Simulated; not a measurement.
# Ni2F4, revPBE with spin-orbit coupling: a self-consistent calculation at fixed positions

Program: an electronic-structure code (development build), plane waves with its own PAW datasets. The cell matches entry 2100985 of the Crystallography Open Database, at 1.045 times its volume per atom.

## Input

Lengths are in Å, energies in eV and positions fractional. Keys for the starting density, mixing and convergence are left out.

```yaml
crystal:
  lattice:
    - [4.71809, 0.0, 0.0]
    - [0.0, 4.71809, 0.0]
    - [0.0, 0.0, 3.128955]
  atoms:
    - { symbol: Ni, position: [0.0, 0.0, 0.0], spin: 2, spin_axis: [-0.26928, -0.92291, -0.27519] }
    - { symbol: Ni, position: [0.5, 0.5, 0.5], spin: 2, spin_axis: [-0.26928, -0.92291, -0.27519] }
    - { symbol: F, position: [0.30356, 0.30356, 0.0] }
    - { symbol: F, position: [0.19644, 0.80356, 0.5] }
    - { symbol: F, position: [0.69644, 0.69644, 0.0] }
    - { symbol: F, position: [0.80356, 0.19644, 0.5] }
kpoints:
  mp_grid: { grid: [4, 4, 6], shift: [0.5, 0.5, 0.5] }
magnetization:
  noncollinear: true
  spin_orbit: true
scf:
  occupations: { method: fermi_dirac }
hamiltonian:
  pseudopotentials: { kind: paw_fr }
  xc: revpbe
basis:
  ecutwfc: 420
```

## Result

- Free energy: -14925.9213 eV per cell, -2487.6536 eV per atom (its zero depends on the PAW datasets)
- Energy extrapolated to zero smearing: -14925.9210 eV per cell
- Valence electrons: 64
- k-points at the start of the run: 48
- Spin: spinor wavefunctions
- Total spin moment of the cell: about (0.0, 0.0, 0.0) μB

Electrons near each atom are the smooth valence density's integral over a sphere (radii in Å: Ni 1.38, F 0.96). The spheres may overlap, only waves up to 11 Å⁻¹ are summed, and the values aren't ionic charges. The spin moments are the program's own, under a smooth weight round each atom that overlaps its neighbours', so an atom can show some of a neighbour's spin and they needn't add up to the total.

| Atom | Electrons | Spin moment (x, y, z), μB |
|---|---|---|
| Ni 1 | 17.49 | -1.60, 0.08, -0.07 |
| Ni 2 | 17.49 | 1.60, -0.08, 0.07 |
| F 3 | 6.73 | 0.08, 0.00, 0.00 |
| F 4 | 6.73 | -0.08, 0.00, 0.00 |
| F 5 | 6.73 | 0.08, 0.00, 0.00 |
| F 6 | 6.73 | -0.08, 0.00, 0.00 |

Long-wave Fourier components of the smooth valence density, as its integral over the cell times exp(-iG·r), in electrons:

| h k l | d, Å | Re | Im |
|---|---|---|---|
| 1 1 0 | 3.336 | 30.5 | 0.00 |
| 1 -1 0 | 3.336 | 30.5 | 0.00 |
| 0 1 1 | 2.608 | 18.4 | 0.00 |
| 0 1 -1 | 2.608 | 18.4 | 0.00 |
| 1 0 1 | 2.608 | 18.4 | 0.00 |
| 1 0 -1 | 2.608 | 18.4 | 0.00 |
| 0 2 0 | 2.359 | 9.11 | 0.00 |
| 2 0 0 | 2.359 | 9.11 | 0.00 |
| 1 1 1 | 2.282 | -16.2 | 0.00 |
| 1 1 -1 | 2.282 | -16.2 | 0.00 |
| 1 -1 1 | 2.282 | 16.2 | 0.00 |
| 1 -1 -1 | 2.282 | 16.2 | 0.00 |
| 1 2 0 | 2.110 | 9.93 | 0.00 |
| 1 -2 0 | 2.110 | -9.93 | 0.00 |

This state isn't known to be the ground state.
